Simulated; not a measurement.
# Nb4Se3I4, PBE: a self-consistent calculation at fixed positions

Program: an electronic-structure code (development build), plane waves with its own PAW datasets. The cell is a crystal's, with a point defect. It was generated, and needn't be a real material.

## Input

Lengths are in Å, energies in eV and positions fractional. Keys for the starting density, mixing and convergence are left out.

```yaml
crystal:
  lattice:
    - [0.075736, 5.450358, 5.366474]
    - [5.480811, 0.053445, 5.388765]
    - [5.44077, 5.432609, 0.093485]
  atoms:
    - { symbol: Nb, position: [0.401727, 0.404084, 0.407639] }
    - { symbol: Nb, position: [0.774793, 0.361515, 0.44646] }
    - { symbol: Nb, position: [0.348204, 0.404797, 0.828259] }
    - { symbol: Nb, position: [0.420993, 0.742381, 0.413154] }
    - { symbol: Se, position: [0.617828, 0.614412, 0.651274] }
    - { symbol: Se, position: [0.097041, 0.614111, 0.628454] }
    - { symbol: Se, position: [0.58428, 0.106446, 0.669586] }
    - { symbol: I, position: [0.090939, 0.138103, 0.145748] }
    - { symbol: I, position: [0.613498, 0.142646, 0.101337] }
    - { symbol: I, position: [0.095069, 0.134852, 0.648819] }
    - { symbol: I, position: [0.105412, 0.619429, 0.151175] }
kpoints:
  mp_grid: { grid: [3, 3, 3], shift: [0.0, 0.0, 0.0] }
magnetization:
  spin_polarized: false
scf:
  occupations: { method: gaussian, width: 0.0315 }
  lower_state_search: "off"
hamiltonian:
  pseudopotentials: { kind: paw }
  xc: pbe
basis:
  ecutwfc: 420
```

## Result

- Free energy: -64672.3675 eV per cell, -5879.3061 eV per atom (its zero depends on the PAW datasets)
- Energy extrapolated to zero smearing: -64672.3626 eV per cell
- Valence electrons: 168
- k-points at the start of the run: 14
- Spin: not polarised

Electrons near each atom are the smooth valence density's integral over a sphere (radii in Å: Nb 1.40, Se 1.40, I 1.40). The spheres may overlap, only waves up to 11 Å⁻¹ are summed, and the values aren't ionic charges.

| Atom | Electrons |
|---|---|
| Nb 1 | 11.43 |
| Nb 2 | 11.43 |
| Nb 3 | 11.48 |
| Nb 4 | 11.40 |
| Se 5 | 15.18 |
| Se 6 | 15.30 |
| Se 7 | 15.31 |
| I 8 | 15.16 |
| I 9 | 15.12 |
| I 10 | 15.13 |
| I 11 | 15.13 |

Long-wave Fourier components of the smooth valence density, as its integral over the cell times exp(-iG·r), in electrons:

| h k l | d, Å | Re | Im |
|---|---|---|---|
| 1 1 1 | 6.309 | -12.4 | 13.3 |
| 0 1 0 | 6.226 | -18.3 | -23.6 |
| 1 0 0 | 6.191 | -9.28 | -16.6 |
| 0 0 1 | 6.163 | -28.3 | 8.71 |
| 0 1 1 | 5.422 | 18.6 | -13.8 |
| 1 0 1 | 5.414 | 8.47 | -15.2 |
| 1 1 0 | 5.330 | 11.0 | 16.1 |
| 1 1 2 | 3.843 | 15.7 | 7.80 |
| 1 2 1 | 3.842 | -5.72 | 2.15 |
| 2 1 1 | 3.823 | -7.20 | 0.89 |
| 1 -1 0 | 3.819 | -7.07 | 6.21 |
| 0 1 -1 | 3.773 | 17.2 | -5.75 |
| 1 0 -1 | 3.761 | 14.7 | 4.52 |
| 1 2 2 | 3.293 | -1.51 | 16.5 |

This state isn't known to be the ground state.
